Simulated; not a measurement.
# Si2Y2Ru2, PBE: a self-consistent calculation at fixed positions

Program: an electronic-structure code (development build), plane waves with its own PAW datasets. The cell is a known structure type with other elements put in, then strained and with its atoms displaced. It was generated, and needn't be a real material.

## Input

Lengths are in Å, energies in eV and positions fractional. Keys for the starting density, mixing and convergence are left out.

```yaml
crystal:
  lattice:
    - [4.057469, 0.002432, 0.002263]
    - [0.002432, 4.053889, -0.003216]
    - [0.003804, -0.005405, 6.867448]
  atoms:
    - { symbol: Si, position: [0.258209, 0.239052, 0.175959] }
    - { symbol: Si, position: [0.746643, 0.743826, 0.826057] }
    - { symbol: "Y", position: [0.265976, 0.253631, 0.680108] }
    - { symbol: "Y", position: [0.76557, 0.755401, 0.314612] }
    - { symbol: Ru, position: [0.724354, 0.228469, 0.99772] }
    - { symbol: Ru, position: [0.23853, 0.745132, 0.000761] }
kpoints:
  mp_grid: { grid: [5, 5, 3], shift: [0.0, 0.0, 0.0] }
magnetization:
  spin_polarized: false
scf:
  occupations: { method: fermi_dirac }
  lower_state_search: "off"
hamiltonian:
  pseudopotentials: { kind: paw }
  xc: pbe
basis:
  ecutwfc: 420
```

## Result

- Free energy: -20730.8000 eV per cell, -3455.1333 eV per atom (its zero depends on the PAW datasets)
- Energy extrapolated to zero smearing: -20730.7339 eV per cell
- Valence electrons: 62
- k-points at the start of the run: 38
- Spin: not polarised

Electrons near each atom are the smooth valence density's integral over a sphere (radii in Å: Si 1.40, Y 1.40, Ru 1.40). The spheres may overlap, only waves up to 11 Å⁻¹ are summed, and the values aren't ionic charges.

| Atom | Electrons |
|---|---|
| Si 1 | 4.05 |
| Si 2 | 4.06 |
| Y 3 | 8.93 |
| Y 4 | 8.94 |
| Ru 5 | 15.70 |
| Ru 6 | 15.68 |

Long-wave Fourier components of the smooth valence density, as its integral over the cell times exp(-iG·r), in electrons:

| h k l | d, Å | Re | Im |
|---|---|---|---|
| 0 0 1 | 6.867 | 24.3 | -0.01 |
| 1 0 0 | 4.058 | -1.25 | -0.12 |
| 0 1 0 | 4.054 | 1.41 | 0.11 |
| 1 0 1 | 3.495 | 7.13 | -1.03 |
| 0 1 -1 | 3.493 | -7.46 | 0.77 |
| 1 0 -1 | 3.492 | -9.14 | 1.20 |
| 0 1 1 | 3.489 | 9.77 | -0.16 |
| 0 0 2 | 3.434 | 11.6 | -0.04 |
| 1 1 0 | 2.869 | 6.37 | 4.89 |
| 1 -1 0 | 2.866 | -6.78 | -1.48 |
| 1 1 -1 | 2.648 | 19.6 | 2.82 |
| 1 1 1 | 2.647 | 19.7 | 3.09 |
| 1 -1 1 | 2.647 | -20.1 | -0.54 |
| 1 -1 -1 | 2.643 | -20.0 | -0.25 |

This state isn't known to be the ground state.
